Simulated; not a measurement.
# PuO2, r2SCAN: a self-consistent calculation at fixed positions

Program: an electronic-structure code (development build), plane waves with its own PAW datasets. The cell is a known structure type with other elements put in, at an estimated volume. It was generated, and needn't be a real material.

## Input

Lengths are in Å, energies in eV and positions fractional. Keys for the starting density, mixing and convergence are left out.

```yaml
crystal:
  lattice:
    - [0.0, 2.74291442, 2.74291442]
    - [2.74291442, 0.0, 2.74291442]
    - [2.74291442, 2.74291442, 0.0]
  atoms:
    - { symbol: Pu, position: [0.0, 0.0, 0.0], spin: 4.0 }
    - { symbol: O, position: [0.25, 0.25, 0.25] }
    - { symbol: O, position: [0.75, 0.75, 0.75] }
kpoints:
  mp_grid: { grid: [6, 6, 6], shift: [0.0, 0.0, 0.0] }
magnetization:
  spin_polarized: true
scf:
  occupations: { method: fermi_dirac, width: 0.0329 }
hamiltonian:
  pseudopotentials: { kind: paw }
  xc: r2scan
basis:
  ecutwfc: 500
```

## Result

- Free energy: -16221.1058 eV per cell, -5407.0353 eV per atom (its zero depends on the PAW datasets)
- Energy extrapolated to zero smearing: -16221.1057 eV per cell
- Valence electrons: 28
- k-points at the start of the run: 112 (the crystal's symmetry wasn't imposed)
- Spin: collinear
- Total spin moment of the cell: about 4.0 μB

Electrons near each atom are the smooth valence density's integral over a sphere (radii in Å: Pu 1.40, O 0.95). The spheres may overlap, only waves up to 11 Å⁻¹ are summed, and the values aren't ionic charges. The spin moments are the program's own, from other spheres that don't overlap.

| Atom | Electrons | Spin moment, μB |
|---|---|---|
| Pu 1 | 13.12 | 3.70 |
| O 2 | 5.73 | -0.04 |
| O 3 | 5.73 | -0.04 |

Long-wave Fourier components of the smooth valence density, as the integral over the cell of the density times exp(-iG·r), in electrons:

| h k l | d, Å | Re | Im |
|---|---|---|---|
| 0 0 1 | 3.167 | 7.88 | 0.00 |
| 0 1 0 | 3.167 | 7.90 | 0.00 |
| 1 0 0 | 3.167 | 7.88 | 0.00 |
| 1 1 1 | 3.167 | 7.88 | 0.00 |
| 0 1 1 | 2.743 | -2.09 | 0.00 |
| 1 0 1 | 2.743 | -2.09 | 0.00 |
| 1 1 0 | 2.743 | -2.10 | 0.00 |
| 0 1 -1 | 1.940 | 8.98 | 0.00 |
| 1 0 -1 | 1.940 | 8.99 | 0.00 |
| 1 1 2 | 1.940 | 8.99 | 0.00 |
| 1 -1 0 | 1.940 | 8.98 | 0.00 |
| 1 2 1 | 1.940 | 8.98 | 0.00 |
| 2 1 1 | 1.940 | 8.99 | 0.00 |
| 0 1 2 | 1.654 | 1.80 | 0.00 |

This state isn't known to be the ground state. An open f shell has many self-consistent states, and a run often ends in a higher one.
